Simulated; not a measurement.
# Rh18Ca3As12, RPBE: a self-consistent calculation at fixed positions

Program: an electronic-structure code (development build), plane waves with its own PAW datasets. The cell is a slab in vacuum. It was generated, and needn't be a real material.

## Input

Lengths are in Å, energies in eV and positions fractional. Keys for the starting density, mixing and convergence are left out.

```yaml
crystal:
  lattice:
    - [7.289167, 0.0, 0.0]
    - [-4.056411, -7.38011, 0.0]
    - [0.0, 0.0, 17.729793]
  atoms:
    - { symbol: Rh, position: [0.504477, 0.655892, 0.072] }
    - { symbol: Rh, position: [0.643744, 0.910914, 0.286326] }
    - { symbol: Rh, position: [0.805324, 0.204253, 0.458486] }
    - { symbol: Rh, position: [0.869891, 0.752272, 0.557406] }
    - { symbol: Rh, position: [0.635225, 0.251938, 0.1898] }
    - { symbol: Rh, position: [0.73814, 0.511902, 0.370649] }
    - { symbol: Rh, position: [0.180497, 0.631941, 0.083484] }
    - { symbol: Rh, position: [0.298383, 0.950763, 0.249276] }
    - { symbol: Rh, position: [0.418766, 0.227271, 0.451407] }
    - { symbol: Ca, position: [0.162884, 0.268732, 0.174721] }
    - { symbol: Ca, position: [0.307878, 0.585471, 0.357724] }
    - { symbol: Ca, position: [0.413025, 0.848602, 0.544471] }
    - { symbol: As, position: [0.28549, 0.018959, 0.12563] }
    - { symbol: As, position: [0.381493, 0.246511, 0.294473] }
    - { symbol: As, position: [0.546945, 0.54113, 0.504413] }
    - { symbol: As, position: [0.191806, 0.39247, 0.017446] }
    - { symbol: As, position: [0.374312, 0.682355, 0.201016] }
    - { symbol: As, position: [0.499738, 0.97058, 0.389033] }
    - { symbol: As, position: [0.732969, 0.033736, 0.120749] }
    - { symbol: As, position: [0.878475, 0.263981, 0.299947] }
    - { symbol: As, position: [0.003421, 0.560533, 0.500249] }
    - { symbol: As, position: [0.730815, 0.46694, 0.111152] }
    - { symbol: As, position: [0.930473, 0.764583, 0.301827] }
    - { symbol: As, position: [0.094552, 0.075379, 0.475987] }
    - { symbol: Rh, position: [0.806308, 0.237385, 0.050639] }
    - { symbol: Rh, position: [0.957346, 0.52837, 0.244331] }
    - { symbol: Rh, position: [0.12018, 0.854727, 0.42581] }
    - { symbol: Rh, position: [0.903081, 0.848977, 0.151967] }
    - { symbol: Rh, position: [0.074313, 0.084131, 0.335761] }
    - { symbol: Rh, position: [0.21035, 0.417835, 0.529632] }
    - { symbol: Rh, position: [0.474938, 0.286684, 0.05281] }
    - { symbol: Rh, position: [0.593634, 0.560202, 0.232085] }
    - { symbol: Rh, position: [0.7166, 0.827991, 0.428009] }
kpoints:
  mp_grid: { grid: [3, 3, 1], shift: [0.5, 0.5, 0.0] }
magnetization:
  spin_polarized: false
scf:
  occupations: { method: methfessel_paxton, width: 0.0112 }
  lower_state_search: "off"
hamiltonian:
  pseudopotentials: { kind: paw }
  xc: rpbe
basis:
  ecutwfc: 420
```

## Result

- Free energy: -179194.4279 eV per cell, -5430.1342 eV per atom (its zero depends on the PAW datasets)
- Energy extrapolated to zero smearing: -179194.4276 eV per cell
- Valence electrons: 516
- k-points at the start of the run: 5
- Spin: not polarised

Electrons near each atom are the smooth valence density's integral over a sphere (radii in Å: Rh 1.40, Ca 1.40, As 1.40). The spheres may overlap, only waves up to 11 Å⁻¹ are summed, and the values aren't ionic charges.

| Atom | Electrons |
|---|---|
| Rh 1 | 16.31 |
| Rh 2 | 16.44 |
| Rh 3 | 16.06 |
| Rh 4 | 16.21 |
| Rh 5 | 16.79 |
| Rh 6 | 16.29 |
| Rh 7 | 16.38 |
| Rh 8 | 16.51 |
| Rh 9 | 16.49 |
| Ca 10 | 8.64 |
| Ca 11 | 8.53 |
| Ca 12 | 8.42 |
| As 13 | 14.39 |
| As 14 | 14.70 |
| As 15 | 14.52 |
| As 16 | 14.18 |
| As 17 | 14.43 |
| As 18 | 14.49 |
| As 19 | 14.88 |
| As 20 | 14.30 |
| As 21 | 14.19 |
| As 22 | 15.21 |
| As 23 | 14.73 |
| As 24 | 14.92 |
| Rh 25 | 16.79 |
| Rh 26 | 16.59 |
| Rh 27 | 16.70 |
| Rh 28 | 16.16 |
| Rh 29 | 16.73 |
| Rh 30 | 16.38 |
| Rh 31 | 16.71 |
| Rh 32 | 16.47 |
| Rh 33 | 16.35 |

Long-wave Fourier components of the smooth valence density, as its integral over the cell times exp(-iG·r), in electrons:

| h k l | d, Å | Re | Im |
|---|---|---|---|
| 0 0 1 | 17.730 | -66.8 | -277 |
| 0 0 2 | 8.865 | 45.0 | -28.4 |
| 0 1 0 | 7.380 | -12.9 | -0.36 |
| 0 1 1 | 6.813 | -24.6 | -43.4 |
| 0 1 -1 | 6.813 | -22.6 | -14.9 |
| 1 -1 0 | 6.677 | 13.0 | -22.2 |
| 1 0 0 | 6.388 | -7.73 | 18.5 |
| 1 -1 1 | 6.248 | -55.4 | 25.0 |
| 1 -1 -1 | 6.248 | -3.18 | 16.0 |
| 1 0 1 | 6.010 | -6.40 | 10.9 |
| 1 0 -1 | 6.010 | -50.4 | -18.1 |
| 0 0 3 | 5.910 | -53.8 | -53.2 |
| 0 1 2 | 5.672 | -20.7 | 17.1 |
| 0 1 -2 | 5.672 | -32.9 | -55.1 |

This state isn't known to be the ground state.
